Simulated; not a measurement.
# P4Nb2, PBE0: a self-consistent calculation at fixed positions

Program: an electronic-structure code (development build), plane waves with its own PAW datasets. The cell is a known structure type with other elements put in, at an estimated volume. It was generated, and needn't be a real material.

## Input

Lengths are in Å, energies in eV and positions fractional. Keys for the starting density, mixing and convergence are left out.

```yaml
crystal:
  lattice:
    - [0.0, 3.260612, 0.0]
    - [4.510177, -1.630306, 0.0]
    - [-0.815823, 1.630306, -6.540398]
  atoms:
    - { symbol: P, position: [0.2069, 0.2541, 0.9743] }
    - { symbol: P, position: [0.9271, 0.7459, 0.0257] }
    - { symbol: Nb, position: [0.8444, 0.3844, 0.6956] }
    - { symbol: Nb, position: [0.1556, 0.6156, 0.3044] }
    - { symbol: P, position: [0.5828, 0.7968, 0.6072] }
    - { symbol: P, position: [0.3932, 0.2032, 0.3928] }
kpoints:
  mp_grid: { grid: [4, 3, 2], shift: [0, 0, 0] }
magnetization:
  spin_polarized: false
scf:
  occupations: { method: cold, width: 0.1398 }
hamiltonian:
  pseudopotentials: { kind: paw }
  xc: pbe0
basis:
  ecutwfc: 420
```

## Result

The hybrid ran on the mesh above. Its free energy and density were then corrected to a 6×4×3 mesh, by adding the change that a PBE run showed between the two meshes.

- Free energy: -12137.5713 eV per cell, -2022.9286 eV per atom (its zero depends on the PAW datasets)
- Valence electrons: 46
- k-points at the start of the run: 14
- Spin: not polarised

Electrons near each atom are the smooth valence density's integral over a sphere (radii in Å: P 1.39, Nb 1.40). The spheres may overlap, only waves up to 11 Å⁻¹ are summed, and the values aren't ionic charges.

| Atom | Electrons |
|---|---|
| P 1 | 4.69 |
| P 2 | 4.69 |
| Nb 3 | 11.54 |
| Nb 4 | 11.54 |
| P 5 | 4.73 |
| P 6 | 4.73 |

Long-wave Fourier components of the smooth valence density, as its integral over the cell times exp(-iG·r), in electrons:

| h k l | d, Å | Re | Im |
|---|---|---|---|
| 0 0 1 | 6.540 | -5.83 | 0.00 |
| 0 1 0 | 4.476 | -12.5 | 0.00 |
| 0 1 -1 | 3.927 | -5.47 | 0.00 |
| 0 1 1 | 3.497 | 10.6 | 0.00 |
| 0 0 2 | 3.270 | -6.63 | 0.00 |
| 1 0 0 | 3.011 | 6.66 | -1.14 |
| 1 -1 1 | 3.011 | 6.65 | -1.14 |
| 1 0 1 | 2.955 | -9.54 | -0.96 |
| 1 -1 0 | 2.955 | -9.53 | -0.96 |
| 0 1 -2 | 2.811 | 8.70 | 0.00 |
| 1 0 -1 | 2.558 | 9.90 | -0.24 |
| 1 -1 2 | 2.558 | 9.90 | -0.24 |
| 0 1 2 | 2.497 | 4.41 | 0.00 |
| 1 0 2 | 2.458 | 3.11 | -0.66 |

This state isn't known to be the ground state.
